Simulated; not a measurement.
# B4Tb2, PBE: a self-consistent calculation at fixed positions

Program: an electronic-structure code (development build), plane waves with its own PAW datasets. The cell is strained, with displaced atoms. It was generated, and needn't be a real material.

## Input

Lengths are in Å, energies in eV and positions fractional. Keys for the starting density, mixing and convergence are left out.

```yaml
crystal:
  lattice:
    - [4.856174, 2.784033, 0.0153]
    - [-1.641975, 2.824304, 0.033998]
    - [-0.01103, 0.039946, 4.12377]
  atoms:
    - { symbol: B, position: [0.206279, 0.434444, 0.508442] }
    - { symbol: B, position: [0.657293, 0.986425, 0.475102] }
    - { symbol: B, position: [0.339948, 0.946366, 0.498623] }
    - { symbol: B, position: [0.770645, 0.53152, 0.494517] }
    - { symbol: Tb, position: [0.030448, 0.000577, 0.014465] }
    - { symbol: Tb, position: [0.553406, 0.516398, 0.03179] }
kpoints:
  mp_grid: { grid: [3, 6, 5], shift: [0.5, 0.0, 0.5] }
magnetization:
  spin_polarized: false
scf:
  occupations: { method: fermi_dirac }
  lower_state_search: "off"
hamiltonian:
  pseudopotentials: { kind: paw }
  xc: pbe
basis:
  ecutwfc: 420
```

## Result

- Free energy: -20502.3398 eV per cell, -3417.0566 eV per atom (its zero depends on the PAW datasets)
- Energy extrapolated to zero smearing: -20501.6750 eV per cell
- Valence electrons: 50
- k-points at the start of the run: 46
- Spin: not polarised

Electrons near each atom are the smooth valence density's integral over a sphere (radii in Å: B 1.15, Tb 1.40). The spheres may overlap, only waves up to 11 Å⁻¹ are summed, and the values aren't ionic charges.

| Atom | Electrons |
|---|---|
| B 1 | 2.83 |
| B 2 | 3.24 |
| B 3 | 3.08 |
| B 4 | 3.05 |
| Tb 5 | 17.02 |
| Tb 6 | 17.25 |

Long-wave Fourier components of the smooth valence density, as the integral over the cell of the density times exp(-iG·r), in electrons:

| h k l | d, Å | Re | Im |
|---|---|---|---|
| 1 0 0 | 5.598 | -1.10 | 2.31 |
| 0 0 1 | 4.123 | 20.0 | -4.47 |
| 1 0 1 | 3.328 | 2.76 | 3.07 |
| 1 0 -1 | 3.311 | 0.79 | 0.22 |
| 0 1 0 | 3.266 | 0.15 | 1.61 |
| 1 -1 0 | 2.829 | 20.4 | -4.31 |
| 1 1 0 | 2.814 | 18.5 | -7.34 |
| 2 0 0 | 2.799 | 15.4 | -11.4 |
| 0 1 1 | 2.586 | 0.36 | 1.63 |
| 0 1 -1 | 2.535 | -0.16 | -0.16 |
| 1 -1 -1 | 2.349 | 19.3 | -1.48 |
| 1 1 1 | 2.346 | 17.9 | -7.71 |
| 2 0 1 | 2.321 | 16.2 | -10.9 |
| 1 -1 1 | 2.317 | 18.0 | -6.44 |

This state isn't known to be the ground state. Spin polarisation was switched off, and a magnetic state may lie much lower.
